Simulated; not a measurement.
# BaAu2Sb2, a composed functional: a self-consistent calculation at fixed positions

Program: an electronic-structure code (development build), plane waves with its own PAW datasets. The cell is a crystal's, with a point defect. It was generated, and needn't be a real material.

## Input

Lengths are in Å, energies in eV and positions fractional. Keys for the starting density, mixing and convergence are left out.

```yaml
crystal:
  lattice:
    - [2.345974, 4.073641, -0.002638]
    - [-2.337844, 4.068947, -0.028705]
    - [0.051118, -0.035487, 9.32082]
  atoms:
    - { symbol: Ba, position: [0.036455, 0.94236, 0.520363] }
    - { symbol: Au, position: [0.368033, 0.348513, 0.250519] }
    - { symbol: Au, position: [0.661317, 0.718032, 0.730516] }
    - { symbol: Sb, position: [0.318841, 0.339108, 0.738226] }
    - { symbol: Sb, position: [0.626421, 0.641775, 0.248863] }
kpoints:
  mp_grid: { grid: [5, 5, 2], shift: [0.5, 0.5, 0.5] }
magnetization:
  spin_polarized: false
scf:
  occupations: { method: cold, width: 0.0212 }
  lower_state_search: "off"
hamiltonian:
  pseudopotentials: { kind: paw }
  xc: { exchange: { rpbe: 0.22, b88: 0.78 }, correlation: pbe }
basis:
  ecutwfc: 420
```

## Result

- Free energy: -45344.4345 eV per cell, -9068.8869 eV per atom (its zero depends on the PAW datasets)
- Energy extrapolated to zero smearing: -45344.4344 eV per cell
- Valence electrons: 78
- k-points at the start of the run: 25
- Spin: not polarised

Electrons near each atom are the smooth valence density's integral over a sphere (radii in Å: Ba 1.40, Au 1.40, Sb 1.40). The spheres may overlap, only waves up to 11 Å⁻¹ are summed, and the values aren't ionic charges.

| Atom | Electrons |
|---|---|
| Ba 1 | 7.42 |
| Au 2 | 18.02 |
| Au 3 | 17.94 |
| Sb 4 | 13.22 |
| Sb 5 | 13.34 |

Long-wave Fourier components of the smooth valence density, as its integral over the cell times exp(-iG·r), in electrons:

| h k l | d, Å | Re | Im |
|---|---|---|---|
| 0 0 1 | 9.320 | -11.8 | 0.96 |
| 0 0 2 | 4.660 | -47.6 | -7.08 |
| 1 1 0 | 4.071 | -15.4 | 3.28 |
| 1 0 0 | 4.064 | -24.5 | -1.73 |
| 0 1 0 | 4.056 | -19.0 | 3.54 |
| 1 1 -1 | 3.741 | -6.79 | 10.7 |
| 0 1 -1 | 3.738 | 4.29 | -9.49 |
| 1 0 1 | 3.733 | -8.07 | 6.04 |
| 1 1 1 | 3.720 | 0.81 | -11.2 |
| 1 0 -1 | 3.717 | 1.40 | -5.14 |
| 0 1 1 | 3.701 | -11.5 | 4.27 |
| 0 0 3 | 3.107 | 3.19 | 2.42 |
| 0 1 -2 | 3.080 | 20.7 | -0.40 |
| 1 1 -2 | 3.078 | 21.2 | -3.78 |

This state isn't known to be the ground state.
